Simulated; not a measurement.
# As4V2, r2SCAN: a self-consistent calculation at fixed positions

Program: an electronic-structure code (development build), plane waves with its own PAW datasets. The cell is a known structure type with other elements put in, at an estimated volume. It was generated, and needn't be a real material.

## Input

Lengths are in Å, energies in eV and positions fractional. Keys for the starting density, mixing and convergence are left out.

```yaml
crystal:
  lattice:
    - [0.0, 3.284152, 0.0]
    - [4.542739, -1.642076, 0.0]
    - [-0.821713, 1.642076, -6.587617]
  atoms:
    - { symbol: As, position: [0.2069, 0.2541, 0.9743] }
    - { symbol: As, position: [0.9271, 0.7459, 0.0257] }
    - { symbol: V, position: [0.8444, 0.3844, 0.6956] }
    - { symbol: V, position: [0.1556, 0.6156, 0.3044] }
    - { symbol: As, position: [0.5828, 0.7968, 0.6072] }
    - { symbol: As, position: [0.3932, 0.2032, 0.3928] }
kpoints:
  mp_grid: { grid: [6, 4, 3], shift: [0.5, 0.0, 0.0] }
magnetization:
  spin_polarized: false
scf:
  occupations: { method: fermi_dirac }
  lower_state_search: "off"
hamiltonian:
  pseudopotentials: { kind: paw }
  xc: r2scan
basis:
  ecutwfc: 500
```

## Result

- Free energy: -25294.7438 eV per cell, -4215.7906 eV per atom (its zero depends on the PAW datasets)
- Energy extrapolated to zero smearing: -25294.7217 eV per cell
- Valence electrons: 86
- k-points at the start of the run: 36
- Spin: not polarised

Electrons near each atom are the smooth valence density's integral over a sphere (radii in Å: As 1.40, V 1.40). The spheres may overlap, only waves up to 11 Å⁻¹ are summed, and the values aren't ionic charges.

| Atom | Electrons |
|---|---|
| As 1 | 14.28 |
| As 2 | 14.28 |
| V 3 | 12.32 |
| V 4 | 12.32 |
| As 5 | 14.21 |
| As 6 | 14.21 |

Long-wave Fourier components of the smooth valence density, as its integral over the cell times exp(-iG·r), in electrons:

| h k l | d, Å | Re | Im |
|---|---|---|---|
| 0 0 1 | 6.588 | -2.26 | 0.00 |
| 0 1 0 | 4.508 | -9.14 | 0.00 |
| 0 1 -1 | 3.955 | -3.11 | 0.00 |
| 0 1 1 | 3.522 | 1.02 | 0.00 |
| 0 0 2 | 3.294 | 11.1 | 0.00 |
| 1 0 0 | 3.033 | 4.44 | -6.53 |
| 1 -1 1 | 3.033 | 4.44 | -6.53 |
| 1 0 1 | 2.977 | 3.62 | -5.70 |
| 1 -1 0 | 2.977 | 3.62 | -5.70 |
| 0 1 -2 | 2.832 | -7.58 | 0.00 |
| 1 0 -1 | 2.577 | 35.0 | -2.33 |
| 1 -1 2 | 2.577 | 35.0 | -2.33 |
| 0 1 2 | 2.515 | 25.1 | 0.00 |
| 1 0 2 | 2.476 | 21.1 | -5.61 |

This state isn't known to be the ground state.
